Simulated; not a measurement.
# La2Ga2Sb4, r2SCAN: a self-consistent calculation at fixed positions

Program: an electronic-structure code (development build), plane waves with its own PAW datasets. The cell is a known structure type with other elements put in, at an estimated volume. It was generated, and needn't be a real material.

## Input

Lengths are in Å, energies in eV and positions fractional. Keys for the starting density, mixing and convergence are left out.

```yaml
crystal:
  lattice:
    - [4.412994, 0.0, 0.0]
    - [0.0, 4.412994, 0.0]
    - [0.0, 0.0, 10.251947]
  atoms:
    - { symbol: La, position: [0.25, 0.25, 0.7448] }
    - { symbol: La, position: [0.75, 0.75, 0.2552] }
    - { symbol: Ga, position: [0.75, 0.25, 0.0] }
    - { symbol: Ga, position: [0.25, 0.75, 0.0] }
    - { symbol: Sb, position: [0.75, 0.25, 0.5] }
    - { symbol: Sb, position: [0.25, 0.75, 0.5] }
    - { symbol: Sb, position: [0.25, 0.25, 0.1645] }
    - { symbol: Sb, position: [0.75, 0.75, 0.8355] }
kpoints:
  mp_grid: { grid: [4, 4, 2], shift: [0.5, 0.5, 0.0] }
magnetization:
  spin_polarized: false
scf:
  occupations: { method: fermi_dirac }
  lower_state_search: "off"
hamiltonian:
  pseudopotentials: { kind: paw }
  xc: r2scan
basis:
  ecutwfc: 500
```

## Result

- Free energy: -46110.7834 eV per cell, -5763.8479 eV per atom (its zero depends on the PAW datasets)
- Energy extrapolated to zero smearing: -46110.6955 eV per cell
- Valence electrons: 108
- k-points at the start of the run: 6
- Spin: not polarised

Electrons near each atom are the smooth valence density's integral over a sphere (radii in Å: La 1.40, Ga 1.40, Sb 1.40). The spheres may overlap, only waves up to 11 Å⁻¹ are summed, and the values aren't ionic charges.

| Atom | Electrons |
|---|---|
| La 1 | 8.25 |
| La 2 | 8.25 |
| Ga 3 | 12.14 |
| Ga 4 | 12.14 |
| Sb 5 | 13.14 |
| Sb 6 | 13.14 |
| Sb 7 | 13.26 |
| Sb 8 | 13.26 |

Long-wave Fourier components of the smooth valence density, as the integral over the cell of the density times exp(-iG·r), in electrons:

| h k l | d, Å | Re | Im |
|---|---|---|---|
| 0 0 1 | 10.252 | 10.4 | 0.00 |
| 0 0 2 | 5.126 | 20.4 | 0.00 |
| 0 1 1 | 4.053 | -6.83 | 0.00 |
| 0 1 -1 | 4.053 | 6.83 | 0.00 |
| 1 0 1 | 4.053 | -6.83 | 0.00 |
| 1 0 -1 | 4.053 | 6.83 | 0.00 |
| 0 0 3 | 3.417 | -18.7 | 0.00 |
| 0 1 2 | 3.344 | -17.7 | 0.00 |
| 0 1 -2 | 3.344 | 17.7 | 0.00 |
| 1 0 2 | 3.344 | -17.7 | 0.00 |
| 1 0 -2 | 3.344 | 17.7 | 0.00 |
| 1 1 0 | 3.120 | 10.2 | 0.00 |
| 1 -1 0 | 3.120 | -10.2 | 0.00 |
| 1 1 1 | 2.985 | -8.38 | 0.00 |

This state isn't known to be the ground state.
